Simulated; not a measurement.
# Ge4La4, PBE +U: a self-consistent calculation at fixed positions

Program: an electronic-structure code (development build), plane waves with its own PAW datasets. The cell is strained, with displaced atoms. It was generated, and needn't be a real material.

## Input

Lengths are in Å, energies in eV and positions fractional. Keys for the starting density, mixing and convergence are left out.

```yaml
crystal:
  lattice:
    - [4.669202, -0.074287, -0.078939]
    - [2.446757, -6.877711, -0.114871]
    - [0.116789, -0.07389, -6.579214]
  atoms:
    - { symbol: Ge, position: [0.418438, 0.202912, 0.427768] }
    - { symbol: Ge, position: [0.564163, 0.79495, 0.934118] }
    - { symbol: Ge, position: [0.585826, 0.805305, 0.553311] }
    - { symbol: Ge, position: [0.382195, 0.207178, 0.039076] }
    - { symbol: La, position: [0.015372, 0.921288, 0.242112] }
    - { symbol: La, position: [0.953455, 0.092928, 0.737711] }
    - { symbol: La, position: [0.243468, 0.542353, 0.755587] }
    - { symbol: La, position: [0.774383, 0.444718, 0.253056] }
kpoints:
  mp_grid: { grid: [4, 3, 3], shift: [0.5, 0.5, 0.0] }
magnetization:
  spin_polarized: false
scf:
  occupations: { method: fermi_dirac }
  lower_state_search: "off"
hamiltonian:
  pseudopotentials: { kind: paw }
  xc: pbe
  hubbard:
    projectors: all-electron-ortho-atomic
    sites: [{ species: La, l: d, u_eff: 6.52 }]
basis:
  ecutwfc: 420
```

## Result

- Free energy: -42165.3737 eV per cell, -5270.6717 eV per atom (its zero depends on the PAW datasets)
- Energy extrapolated to zero smearing: -42165.2495 eV per cell
- Valence electrons: 100
- k-points at the start of the run: 18
- Spin: not polarised

Electrons near each atom are the smooth valence density's integral over a sphere (radii in Å: Ge 1.40, La 1.40). The spheres may overlap, only waves up to 11 Å⁻¹ are summed, and the values aren't ionic charges.

| Atom | Electrons |
|---|---|
| Ge 1 | 13.21 |
| Ge 2 | 13.17 |
| Ge 3 | 13.16 |
| Ge 4 | 13.20 |
| La 5 | 8.20 |
| La 6 | 8.23 |
| La 7 | 8.19 |
| La 8 | 8.20 |

Eigenvalues of the Hubbard occupation matrices (for one spin):

- La 5 5d: 0.10 0.14 0.17 0.21 0.23
- La 6 5d: 0.13 0.14 0.18 0.18 0.23
- La 7 5d: 0.12 0.15 0.16 0.19 0.24
- La 8 5d: 0.11 0.14 0.17 0.20 0.22

Long-wave Fourier components of the smooth valence density, as its integral over the cell times exp(-iG·r), in electrons:

| h k l | d, Å | Re | Im |
|---|---|---|---|
| 0 1 0 | 6.837 | 13.6 | -1.63 |
| 0 0 1 | 6.575 | 0.46 | 0.63 |
| 0 1 1 | 4.791 | -14.4 | -0.55 |
| 0 1 -1 | 4.689 | 12.1 | -0.33 |
| 1 1 0 | 4.459 | -19.8 | -1.50 |
| 1 0 0 | 4.373 | -25.5 | -1.87 |
| 1 1 1 | 3.760 | 3.01 | -1.37 |
| 1 0 1 | 3.684 | 1.24 | -5.97 |
| 1 1 -1 | 3.624 | -3.81 | -2.31 |
| 1 0 -1 | 3.600 | -0.65 | -2.33 |
| 0 2 0 | 3.418 | -22.2 | 1.33 |
| 1 2 0 | 3.313 | 18.4 | 0.83 |
| 0 0 2 | 3.288 | 12.4 | 3.85 |
| 1 -1 0 | 3.210 | 13.1 | 2.38 |

This state isn't known to be the ground state.
